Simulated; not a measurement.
# TiS3Eu, revPBE0: a self-consistent calculation at fixed positions

Program: an electronic-structure code (development build), plane waves with its own PAW datasets. The cell is a known structure type with other elements put in, at an estimated volume. It was generated, and needn't be a real material.

## Input

Lengths are in Å, energies in eV and positions fractional. Keys for the starting density, mixing and convergence are left out.

```yaml
crystal:
  lattice:
    - [4.46117, 0.0, 0.0]
    - [0.0, 4.46117, 0.0]
    - [0.0, 0.0, 4.46117]
  atoms:
    - { symbol: Ti, position: [0.5, 0.5, 0.5], spin: 1.0 }
    - { symbol: S, position: [0.5, 0.5, 0.0], spin: 0.0 }
    - { symbol: S, position: [0.0, 0.5, 0.5], spin: 0.0 }
    - { symbol: S, position: [0.5, 0.0, 0.5], spin: 0.0 }
    - { symbol: Eu, position: [0.0, 0.0, 0.0], spin: -7.0 }
kpoints:
  mp_grid: { grid: [4, 4, 4], shift: [0, 0, 0] }
magnetization:
  spin_polarized: true
scf:
  occupations: { method: gaussian, width: 0.0604 }
hamiltonian:
  pseudopotentials: { kind: paw }
  xc: revpbe0
basis:
  ecutwfc: 420
```

## Result

- Free energy: -13995.1870 eV per cell, -2799.0374 eV per atom (its zero depends on the PAW datasets)
- Energy extrapolated to zero smearing: -13995.1870 eV per cell
- Valence electrons: 47
- k-points at the start of the run: 10
- Spin: collinear
- Total spin moment of the cell: about -7.0 μB

Electrons near each atom are the smooth valence density's integral over a sphere (radii in Å: Ti 1.40, S 1.32, Eu 1.40). The spheres may overlap, only waves up to 11 Å⁻¹ are summed, and the values aren't ionic charges. The spin moments are the program's own, from other spheres that don't overlap.

| Atom | Electrons | Spin moment, μB |
|---|---|---|
| Ti 1 | 11.87 | -0.14 |
| S 2 | 5.67 | 0.05 |
| S 3 | 5.67 | 0.05 |
| S 4 | 5.67 | 0.05 |
| Eu 5 | 14.79 | -6.89 |

Long-wave Fourier components of the smooth valence density, as its integral over the cell times exp(-iG·r), in electrons:

| h k l | d, Å | Re | Im |
|---|---|---|---|
| 0 0 1 | 4.461 | -0.73 | 0.00 |
| 0 1 0 | 4.461 | -0.73 | 0.00 |
| 1 0 0 | 4.461 | -0.73 | 0.00 |
| 0 1 1 | 3.155 | 14.8 | 0.00 |
| 0 1 -1 | 3.155 | 14.8 | 0.00 |
| 1 0 1 | 3.155 | 14.8 | 0.00 |
| 1 0 -1 | 3.155 | 14.8 | 0.00 |
| 1 1 0 | 3.155 | 14.8 | 0.00 |
| 1 -1 0 | 3.155 | 14.8 | 0.00 |
| 1 1 1 | 2.576 | 8.10 | 0.00 |
| 1 1 -1 | 2.576 | 8.10 | 0.00 |
| 1 -1 1 | 2.576 | 8.10 | 0.00 |
| 1 -1 -1 | 2.576 | 8.10 | 0.00 |
| 0 0 2 | 2.231 | 16.4 | 0.00 |

This state isn't known to be the ground state. A hybrid can settle in a wrong state on a partly filled d or f shell, so these values are doubtful.
